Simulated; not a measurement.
# POI, RPBE: a self-consistent calculation at fixed positions

Program: an electronic-structure code (development build), plane waves with its own PAW datasets. The system is an isolated atom, molecule or cluster in a periodic box.

## Input

Lengths are in Å, energies in eV and positions fractional. Keys for the starting density, mixing and convergence are left out.

```yaml
crystal:
  lattice:
    - [10.410512, 0.0, 0.0]
    - [0.0, 9.235045, 0.0]
    - [0.0, 0.0, 9.288351]
  atoms:
    - { symbol: P, position: [0.48304485, 0.482976027, 0.414991387] }
    - { symbol: O, position: [0.370258985, 0.582613222, 0.49720158] }
    - { symbol: I, position: [0.629741015, 0.417386778, 0.585008613] }
kpoints:
  mp_grid: { grid: [1, 1, 1], shift: [0.0, 0.0, 0.0] }
magnetization:
  spin_polarized: false
scf:
  occupations: { method: fermi_dirac }
  lower_state_search: "off"
hamiltonian:
  pseudopotentials: { kind: paw }
  xc: rpbe
basis:
  ecutwfc: 420
```

## Result

- Free energy: -8848.9692 eV per cell, -2949.6564 eV per atom (its zero depends on the PAW datasets)
- Energy extrapolated to zero smearing: -8848.9691 eV per cell
- Valence electrons: 28
- k-points at the start of the run: 1
- Spin: not polarised

Electrons near each atom are the smooth valence density's integral over a sphere (radii in Å: P 1.39, O 0.95, I 1.40). The spheres may overlap, only waves up to 11 Å⁻¹ are summed, and the values aren't ionic charges.

| Atom | Electrons |
|---|---|
| P 1 | 5.00 |
| O 2 | 5.54 |
| I 3 | 15.18 |

Long-wave Fourier components of the smooth valence density, as its integral over the cell times exp(-iG·r), in electrons:

| h k l | d, Å | Re | Im |
|---|---|---|---|
| 1 0 0 | 10.411 | -19.5 | 6.78 |
| 0 0 1 | 9.288 | -23.4 | 5.79 |
| 0 1 0 | 9.235 | -23.2 | -5.31 |
| 1 0 1 | 6.931 | 10.4 | -8.12 |
| 1 0 -1 | 6.931 | 22.1 | -1.61 |
| 1 1 0 | 6.909 | 23.9 | -1.85 |
| 1 -1 0 | 6.909 | 8.76 | -8.98 |
| 0 1 1 | 6.549 | 23.0 | -0.73 |
| 0 1 -1 | 6.549 | 15.9 | 8.40 |
| 1 1 1 | 5.543 | -17.5 | 6.37 |
| 1 1 -1 | 5.543 | -22.6 | -3.77 |
| 1 -1 1 | 5.543 | -0.02 | 6.41 |
| 1 -1 -1 | 5.543 | -14.2 | 6.48 |
| 2 0 0 | 5.205 | 2.09 | -7.69 |

This state isn't known to be the ground state.
